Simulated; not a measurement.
# BaPtGe3, r2SCAN: a self-consistent calculation at fixed positions

Program: an electronic-structure code (development build), plane waves with its own PAW datasets. The cell matches entry 8102935 of the Crystallography Open Database, at 0.993 times its volume per atom.

## Input

Lengths are in Å, energies in eV and positions fractional. Keys for the starting density, mixing and convergence are left out.

```yaml
crystal:
  lattice:
    - [0.0, 4.553071, 0.0]
    - [4.553071, 0.0, 0.0]
    - [2.276536, 2.276536, -5.105244]
  atoms:
    - { symbol: Ba, position: [0.0, 0.0, 0.0] }
    - { symbol: Pt, position: [0.6479, 0.6479, 0.7042] }
    - { symbol: Ge, position: [0.4004, 0.4004, 0.1992] }
    - { symbol: Ge, position: [0.7537, 0.2537, 0.4926] }
    - { symbol: Ge, position: [0.2537, 0.7537, 0.4926] }
kpoints:
  mp_grid: { grid: [4, 4, 4], shift: [0.0, 0.0, 0.5] }
magnetization:
  spin_polarized: false
scf:
  occupations: { method: fermi_dirac, width: 0.0279 }
  lower_state_search: "off"
hamiltonian:
  pseudopotentials: { kind: paw }
  xc: r2scan
basis:
  ecutwfc: 500
```

## Result

- Free energy: -31413.4015 eV per cell, -6282.6803 eV per atom (its zero depends on the PAW datasets)
- Energy extrapolated to zero smearing: -31413.3989 eV per cell
- Valence electrons: 70
- k-points at the start of the run: 11
- Spin: not polarised

Electrons near each atom are the smooth valence density's integral over a sphere (radii in Å: Ba 1.40, Pt 1.40, Ge 1.40). The spheres may overlap, only waves up to 11 Å⁻¹ are summed, and the values aren't ionic charges.

| Atom | Electrons |
|---|---|
| Ba 1 | 7.33 |
| Pt 2 | 17.21 |
| Ge 3 | 13.03 |
| Ge 4 | 13.03 |
| Ge 5 | 13.03 |

Long-wave Fourier components of the smooth valence density, as its integral over the cell times exp(-iG·r), in electrons:

| h k l | d, Å | Re | Im |
|---|---|---|---|
| 0 0 1 | 5.105 | -17.9 | 1.83 |
| 0 1 0 | 4.158 | -11.9 | 4.43 |
| 0 1 1 | 4.158 | -11.9 | -4.43 |
| 1 0 0 | 4.158 | -11.9 | 4.43 |
| 1 0 1 | 4.158 | -11.9 | -4.43 |
| 1 1 1 | 3.220 | 5.33 | 0.00 |
| 1 -1 0 | 3.220 | 5.33 | 0.00 |
| 0 1 2 | 2.726 | 14.8 | 5.32 |
| 0 1 -1 | 2.726 | 14.8 | -5.32 |
| 1 0 2 | 2.726 | 14.8 | 5.32 |
| 1 0 -1 | 2.726 | 14.8 | -5.32 |
| 1 1 0 | 2.723 | 21.0 | -1.61 |
| 1 1 2 | 2.723 | 21.0 | 1.61 |
| 1 -1 1 | 2.723 | 21.0 | 1.61 |

This state isn't known to be the ground state.
